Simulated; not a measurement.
# SnI4, r2SCAN with spin-orbit coupling: a self-consistent calculation at fixed positions

Program: an electronic-structure code (development build), plane waves with its own PAW datasets. The cell is strained, with displaced atoms. It was generated, and needn't be a real material.

## Input

Lengths are in Å, energies in eV and positions fractional. Keys for the starting density, mixing and convergence are left out.

```yaml
crystal:
  lattice:
    - [6.284441, -0.019807, 0.00101]
    - [-0.019807, 6.193195, 0.01858]
    - [0.00101, 0.01858, 6.33382]
  atoms:
    - { symbol: Sn, position: [0.975929, 0.993424, 0.997006] }
    - { symbol: I, position: [0.239262, 0.237592, 0.251351] }
    - { symbol: I, position: [0.749676, 0.757546, 0.259096] }
    - { symbol: I, position: [0.24098, 0.737444, 0.732712] }
    - { symbol: I, position: [0.76251, 0.269884, 0.741494] }
kpoints:
  mp_grid: { grid: [3, 3, 3], shift: [0.0, 0.5, 0.5] }
magnetization:
  noncollinear: true
  spin_orbit: true
scf:
  occupations: { method: fermi_dirac, width: 0.0404 }
hamiltonian:
  pseudopotentials: { kind: paw_fr }
  xc: r2scan
basis:
  ecutwfc: 500
```

## Result

- Free energy: -36094.3978 eV per cell, -7218.8796 eV per atom (its zero depends on the PAW datasets)
- Energy extrapolated to zero smearing: -36094.3978 eV per cell
- Valence electrons: 82
- k-points at the start of the run: 14
- Spin: spinor wavefunctions, with every site's spin moment under 0.01 μB

Electrons near each atom are the smooth valence density's integral over a sphere (radii in Å: Sn 1.40, I 1.40). The spheres may overlap, only waves up to 11 Å⁻¹ are summed, and the values aren't ionic charges.

| Atom | Electrons |
|---|---|
| Sn 1 | 12.13 |
| I 2 | 15.05 |
| I 3 | 15.09 |
| I 4 | 15.03 |
| I 5 | 15.06 |

Long-wave Fourier components of the smooth valence density, as the integral over the cell of the density times exp(-iG·r), in electrons:

| h k l | d, Å | Re | Im |
|---|---|---|---|
| 0 0 1 | 6.334 | 8.59 | 0.15 |
| 1 0 0 | 6.284 | 14.8 | 1.69 |
| 0 1 0 | 6.193 | 10.7 | 0.55 |
| 1 0 1 | 4.462 | 9.86 | 2.73 |
| 1 0 -1 | 4.460 | 9.95 | 0.57 |
| 0 1 1 | 4.441 | 10.2 | -5.03 |
| 1 -1 0 | 4.425 | 10.1 | 1.33 |
| 0 1 -1 | 4.415 | 10.2 | 3.17 |
| 1 1 0 | 4.397 | 9.72 | -0.18 |
| 1 -1 -1 | 3.634 | 9.70 | 47.5 |
| 1 -1 1 | 3.621 | 11.1 | -45.4 |
| 1 1 1 | 3.620 | 7.58 | 47.9 |
| 1 1 -1 | 3.604 | 8.41 | -44.4 |
| 0 0 2 | 3.167 | -33.5 | -1.72 |

This state isn't known to be the ground state.
